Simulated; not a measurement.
# S8Mg2Sc4Nb, a composed functional: a self-consistent calculation at fixed positions

Program: an electronic-structure code (development build), plane waves with its own PAW datasets. The cell is a crystal's, with a point defect. It was generated, and needn't be a real material.

## Input

Lengths are in Å, energies in eV and positions fractional. Keys for the starting density, mixing and convergence are left out.

```yaml
crystal:
  lattice:
    - [0.121259, 5.408484, 5.339736]
    - [5.507146, 0.031561, 5.429434]
    - [5.484381, 5.475418, 0.054325]
  atoms:
    - { symbol: S, position: [0.391341, 0.372686, 0.388977] }
    - { symbol: S, position: [0.41301, 0.86894, 0.87188] }
    - { symbol: S, position: [0.347567, 0.400816, 0.871297] }
    - { symbol: S, position: [0.865592, 0.388291, 0.874051] }
    - { symbol: S, position: [0.855087, 0.384569, 0.379672] }
    - { symbol: S, position: [0.879668, 0.856467, 0.865955] }
    - { symbol: S, position: [0.383601, 0.832478, 0.399072] }
    - { symbol: S, position: [0.863012, 0.874202, 0.395312] }
    - { symbol: Mg, position: [0.013096, 0.988379, 0.011388] }
    - { symbol: Mg, position: [0.238111, 0.249998, 0.262919] }
    - { symbol: Sc, position: [0.602718, 0.65158, 0.63129] }
    - { symbol: Sc, position: [0.109572, 0.63658, 0.629233] }
    - { symbol: Sc, position: [0.623217, 0.640667, 0.124638] }
    - { symbol: Sc, position: [0.615907, 0.120344, 0.616434] }
    - { symbol: Nb, position: [0.603044, 0.247511, 0.149452] }
kpoints:
  mp_grid: { grid: [3, 3, 3], shift: [0.5, 0.5, 0.5] }
magnetization:
  spin_polarized: false
scf:
  occupations: { method: fermi_dirac }
  lower_state_search: "off"
hamiltonian:
  pseudopotentials: { kind: paw }
  xc: { exchange: r2scan, correlation: pbe }
basis:
  ecutwfc: 500
```

## Result

- Free energy: -24247.8976 eV per cell, -1616.5265 eV per atom (its zero depends on the PAW datasets)
- Energy extrapolated to zero smearing: -24247.7944 eV per cell
- Valence electrons: 125
- k-points at the start of the run: 14
- Spin: not polarised

Electrons near each atom are the smooth valence density's integral over a sphere (radii in Å: S 1.32, Mg 1.40, Sc 1.40, Nb 1.40). The spheres may overlap, only waves up to 11 Å⁻¹ are summed, and the values aren't ionic charges.

| Atom | Electrons |
|---|---|
| S 1 | 5.97 |
| S 2 | 5.56 |
| S 3 | 5.40 |
| S 4 | 5.63 |
| S 5 | 5.44 |
| S 6 | 5.45 |
| S 7 | 5.50 |
| S 8 | 5.51 |
| Mg 9 | 9.07 |
| Mg 10 | 9.26 |
| Sc 11 | 9.45 |
| Sc 12 | 9.53 |
| Sc 13 | 9.56 |
| Sc 14 | 9.55 |
| Nb 15 | 12.00 |

Long-wave Fourier components of the smooth valence density, as its integral over the cell times exp(-iG·r), in electrons:

| h k l | d, Å | Re | Im |
|---|---|---|---|
| 1 1 1 | 6.321 | 4.81 | -8.02 |
| 0 1 0 | 6.274 | -4.27 | -1.36 |
| 0 0 1 | 6.237 | -0.08 | -3.27 |
| 1 0 0 | 6.135 | -14.4 | 11.1 |
| 0 1 1 | 5.433 | -12.3 | -5.25 |
| 1 0 1 | 5.425 | 2.73 | 9.22 |
| 1 1 0 | 5.356 | 3.95 | 7.73 |
| 1 1 2 | 3.875 | 20.7 | -6.57 |
| 1 2 1 | 3.866 | 16.1 | -12.7 |
| 0 1 -1 | 3.825 | 22.8 | -4.05 |
| 1 -1 0 | 3.804 | 9.92 | -4.29 |
| 2 1 1 | 3.798 | 8.95 | 6.71 |
| 1 0 -1 | 3.764 | 7.29 | -1.74 |
| 1 2 2 | 3.311 | 9.92 | -22.9 |

This state isn't known to be the ground state.
